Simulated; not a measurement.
# Ca4As4Cd2, r2SCAN: a self-consistent calculation at fixed positions

Program: an electronic-structure code (development build), plane waves with its own PAW datasets. The cell is a crystal's, with a point defect. It was generated, and needn't be a real material.

## Input

Lengths are in Å, energies in eV and positions fractional. Keys for the starting density, mixing and convergence are left out.

```yaml
crystal:
  lattice:
    - [4.150466, 0.01199, 0.006104]
    - [2.052308, -7.977566, -0.026649]
    - [-0.0101, -0.025702, -6.86558]
  atoms:
    - { symbol: Ca, position: [0.286275, 0.370423, 0.456283] }
    - { symbol: Ca, position: [0.658138, 0.602694, 0.938742] }
    - { symbol: As, position: [0.418537, 0.076513, 0.766898] }
    - { symbol: Ca, position: [0.52984, 0.935099, 0.316402] }
    - { symbol: Cd, position: [0.125271, 0.805848, 0.625503] }
    - { symbol: Cd, position: [0.92412, 0.19401, 0.088718] }
    - { symbol: Ca, position: [0.048742, 0.858069, 0.001989] }
    - { symbol: As, position: [0.972081, 0.100756, 0.499535] }
    - { symbol: As, position: [0.343005, 0.332543, 0.972359] }
    - { symbol: As, position: [0.64287, 0.621142, 0.510777] }
kpoints:
  mp_grid: { grid: [5, 3, 3], shift: [0.0, 0.0, 0.5] }
magnetization:
  spin_polarized: false
scf:
  occupations: { method: methfessel_paxton, width: 0.0598 }
  lower_state_search: "off"
hamiltonian:
  pseudopotentials: { kind: paw }
  xc: r2scan
basis:
  ecutwfc: 500
```

## Result

- Free energy: -43282.4077 eV per cell, -4328.2408 eV per atom (its zero depends on the PAW datasets)
- Energy extrapolated to zero smearing: -43282.4078 eV per cell
- Valence electrons: 140
- k-points at the start of the run: 23
- Spin: not polarised

Electrons near each atom are the smooth valence density's integral over a sphere (radii in Å: Ca 1.40, As 1.40, Cd 1.40). The spheres may overlap, only waves up to 11 Å⁻¹ are summed, and the values aren't ionic charges.

| Atom | Electrons |
|---|---|
| Ca 1 | 8.43 |
| Ca 2 | 8.53 |
| As 3 | 14.06 |
| Ca 4 | 8.67 |
| Cd 5 | 19.08 |
| Cd 6 | 19.02 |
| Ca 7 | 8.73 |
| As 8 | 14.30 |
| As 9 | 14.29 |
| As 10 | 14.23 |

Long-wave Fourier components of the smooth valence density, as the integral over the cell of the density times exp(-iG·r), in electrons:

| h k l | d, Å | Re | Im |
|---|---|---|---|
| 0 1 0 | 7.983 | 20.1 | -7.88 |
| 0 0 1 | 6.865 | -5.08 | 13.2 |
| 0 1 1 | 5.225 | -17.2 | -20.5 |
| 0 1 -1 | 5.186 | 9.40 | -26.5 |
| 1 0 0 | 4.022 | 7.06 | -9.93 |
| 1 1 0 | 4.011 | 13.2 | -9.85 |
| 0 2 0 | 3.992 | -14.3 | -10.7 |
| 1 0 -1 | 3.478 | -15.3 | 7.08 |
| 1 1 -1 | 3.465 | 3.26 | 7.74 |
| 1 0 1 | 3.464 | 14.2 | -4.78 |
| 1 1 1 | 3.462 | -12.4 | 4.29 |
| 0 2 1 | 3.462 | -6.94 | 8.07 |
| 0 2 -1 | 3.440 | -15.5 | 7.97 |
| 0 0 2 | 3.433 | 39.6 | -10.9 |

This state isn't known to be the ground state.
